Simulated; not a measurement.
# Cu4S8Y4, r2SCAN: a self-consistent calculation at fixed positions

Program: an electronic-structure code (development build), plane waves with its own PAW datasets. The cell is a slab in vacuum. It was generated, and needn't be a real material.

## Input

Lengths are in Å, energies in eV and positions fractional. Keys for the starting density, mixing and convergence are left out.

```yaml
crystal:
  lattice:
    - [3.995173, 0.0, 0.0]
    - [0.072411, -6.246536, 0.0]
    - [0.0, 0.0, 26.47442897]
  atoms:
    - { symbol: Cu, position: [0.231304, 0.600377, 0.6805943] }
    - { symbol: Cu, position: [0.746237, 0.094447, 0.48085072] }
    - { symbol: Cu, position: [0.251598, 0.877274, 0.42386624] }
    - { symbol: Cu, position: [0.73924, 0.369457, 0.73218235] }
    - { symbol: S, position: [0.256289, 0.211014, 0.68734385] }
    - { symbol: S, position: [0.758335, 0.722247, 0.47495746] }
    - { symbol: S, position: [0.257131, 0.259977, 0.42956861] }
    - { symbol: S, position: [0.735617, 0.738116, 0.72842269] }
    - { symbol: "Y", position: [0.26095, 0.492049, 0.52163699] }
    - { symbol: "Y", position: [0.747898, 0.985148, 0.63629901] }
    - { symbol: "Y", position: [0.256507, 0.9971, 0.26781765] }
    - { symbol: "Y", position: [0.732243, 0.500094, 0.38199978] }
    - { symbol: S, position: [0.259518, 0.765702, 0.59976387] }
    - { symbol: S, position: [0.753091, 0.258948, 0.55555153] }
    - { symbol: S, position: [0.245079, 0.729383, 0.34810398] }
    - { symbol: S, position: [0.737565, 0.218574, 0.30183119] }
kpoints:
  mp_grid: { grid: [5, 3, 1], shift: [0.5, 0.0, 0.0] }
magnetization:
  spin_polarized: false
scf:
  occupations: { method: fermi_dirac }
hamiltonian:
  pseudopotentials: { kind: paw }
  xc: r2scan
basis:
  ecutwfc: 500
```

## Result

- Free energy: -49230.2445 eV per cell, -3076.8903 eV per atom (its zero depends on the PAW datasets)
- Energy extrapolated to zero smearing: -49230.1229 eV per cell
- Valence electrons: 168
- k-points at the start of the run: 8
- Spin: not polarised

Electrons near each atom are the smooth valence density's integral over a sphere (radii in Å: Cu 1.40, S 1.32, Y 1.40). The spheres may overlap, only waves up to 11 Å⁻¹ are summed, and the values aren't ionic charges.

| Atom | Electrons |
|---|---|
| Cu 1 | 18.37 |
| Cu 2 | 18.52 |
| Cu 3 | 18.52 |
| Cu 4 | 18.23 |
| S 5 | 5.37 |
| S 6 | 5.47 |
| S 7 | 5.44 |
| S 8 | 5.25 |
| Y 9 | 8.85 |
| Y 10 | 8.81 |
| Y 11 | 8.77 |
| Y 12 | 8.84 |
| S 13 | 5.52 |
| S 14 | 5.53 |
| S 15 | 5.55 |
| S 16 | 5.42 |

Long-wave Fourier components of the smooth valence density, as its integral over the cell times exp(-iG·r), in electrons:

| h k l | d, Å | Re | Im |
|---|---|---|---|
| 0 0 1 | 26.474 | -103 | 19.6 |
| 0 0 2 | 13.237 | -2.74 | 1.24 |
| 0 0 3 | 8.825 | 22.4 | -39.5 |
| 0 0 4 | 6.619 | 22.5 | 45.2 |
| 0 1 0 | 6.247 | 1.15 | 0.66 |
| 0 1 1 | 6.080 | -5.70 | -32.8 |
| 0 1 -1 | 6.080 | -13.0 | 24.9 |
| 0 1 2 | 5.649 | 19.7 | 15.8 |
| 0 1 -2 | 5.649 | 23.4 | -10.3 |
| 0 0 5 | 5.295 | -32.5 | -17.0 |
| 0 1 3 | 5.098 | -15.6 | 26.8 |
| 0 1 -3 | 5.098 | -20.7 | -0.71 |
| 0 1 4 | 4.543 | -10.6 | -26.1 |
| 0 1 -4 | 4.543 | 11.1 | -27.0 |

This state isn't known to be the ground state.
